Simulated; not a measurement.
# Na4C2O6, BLYP: a self-consistent calculation at fixed positions

Program: an electronic-structure code (development build), plane waves with its own PAW datasets. The cell is a known structure type with other elements put in, at an estimated volume, with no exact symmetry. It was generated, and needn't be a real material.

## Input

Lengths are in Å, energies in eV and positions fractional. Keys for the starting density, mixing and convergence are left out.

```yaml
crystal:
  lattice:
    - [4.77640673, 2.76107902, 0.00339759]
    - [4.61268074, -2.48289807, 0.15743725]
    - [1.19533591, 0.21115181, -5.79823806]
  atoms:
    - { symbol: Na, position: [0.981528, 0.002419, 0.007815] }
    - { symbol: Na, position: [0.986874, 0.959746, 0.525259] }
    - { symbol: Na, position: [0.666549, 0.683827, 0.25542] }
    - { symbol: Na, position: [0.317107, 0.331229, 0.749895] }
    - { symbol: C, position: [0.696833, 0.655701, 0.757599] }
    - { symbol: C, position: [0.356659, 0.327826, 0.254015] }
    - { symbol: O, position: [0.357836, 0.839273, 0.720333] }
    - { symbol: O, position: [0.211851, 0.595403, 0.282141] }
    - { symbol: O, position: [0.624957, 0.166849, 0.28124] }
    - { symbol: O, position: [0.796476, 0.407401, 0.724326] }
    - { symbol: O, position: [0.777434, 0.777307, 0.834708] }
    - { symbol: O, position: [0.206234, 0.204129, 0.180088] }
kpoints:
  mp_grid: { grid: [4, 4, 3], shift: [0.5, 0.5, 0.5] }
magnetization:
  spin_polarized: false
scf:
  occupations: { method: fermi_dirac }
  lower_state_search: "off"
hamiltonian:
  pseudopotentials: { kind: paw }
  xc: blyp
basis:
  ecutwfc: 420
```

## Result

- Free energy: -9880.3511 eV per cell, -823.3626 eV per atom (its zero depends on the PAW datasets)
- Energy extrapolated to zero smearing: -9880.3511 eV per cell
- Valence electrons: 80
- k-points at the start of the run: 24
- Spin: not polarised

Electrons near each atom are the smooth valence density's integral over a sphere (radii in Å: Na 1.40, C 1.06, O 0.95). The spheres may overlap, only waves up to 11 Å⁻¹ are summed, and the values aren't ionic charges.

| Atom | Electrons |
|---|---|
| Na 1 | 8.51 |
| Na 2 | 8.46 |
| Na 3 | 8.23 |
| Na 4 | 8.22 |
| C 5 | 6.63 |
| C 6 | 5.78 |
| O 7 | 5.65 |
| O 8 | 6.08 |
| O 9 | 5.96 |
| O 10 | 6.20 |
| O 11 | 6.24 |
| O 12 | 5.75 |

Long-wave Fourier components of the smooth valence density, as its integral over the cell times exp(-iG·r), in electrons:

| h k l | d, Å | Re | Im |
|---|---|---|---|
| 0 0 1 | 5.810 | 0.96 | 0.68 |
| 1 0 0 | 4.646 | 3.56 | 1.00 |
| 1 1 0 | 4.610 | -0.06 | 2.26 |
| 0 1 0 | 4.458 | 4.60 | 2.11 |
| 1 1 1 | 3.982 | 2.65 | -2.07 |
| 1 0 1 | 3.918 | -0.33 | 3.18 |
| 0 1 1 | 3.601 | -1.20 | -2.09 |
| 0 1 -1 | 3.476 | 4.93 | -1.05 |
| 1 0 -1 | 3.395 | 3.93 | -1.31 |
| 1 1 -1 | 3.328 | -11.4 | -1.99 |
| 0 0 2 | 2.905 | -25.8 | -1.05 |
| 2 1 0 | 2.707 | 23.4 | 1.62 |
| 1 1 2 | 2.689 | 13.0 | -0.14 |
| 2 1 1 | 2.657 | -2.66 | -0.29 |

This state isn't known to be the ground state.
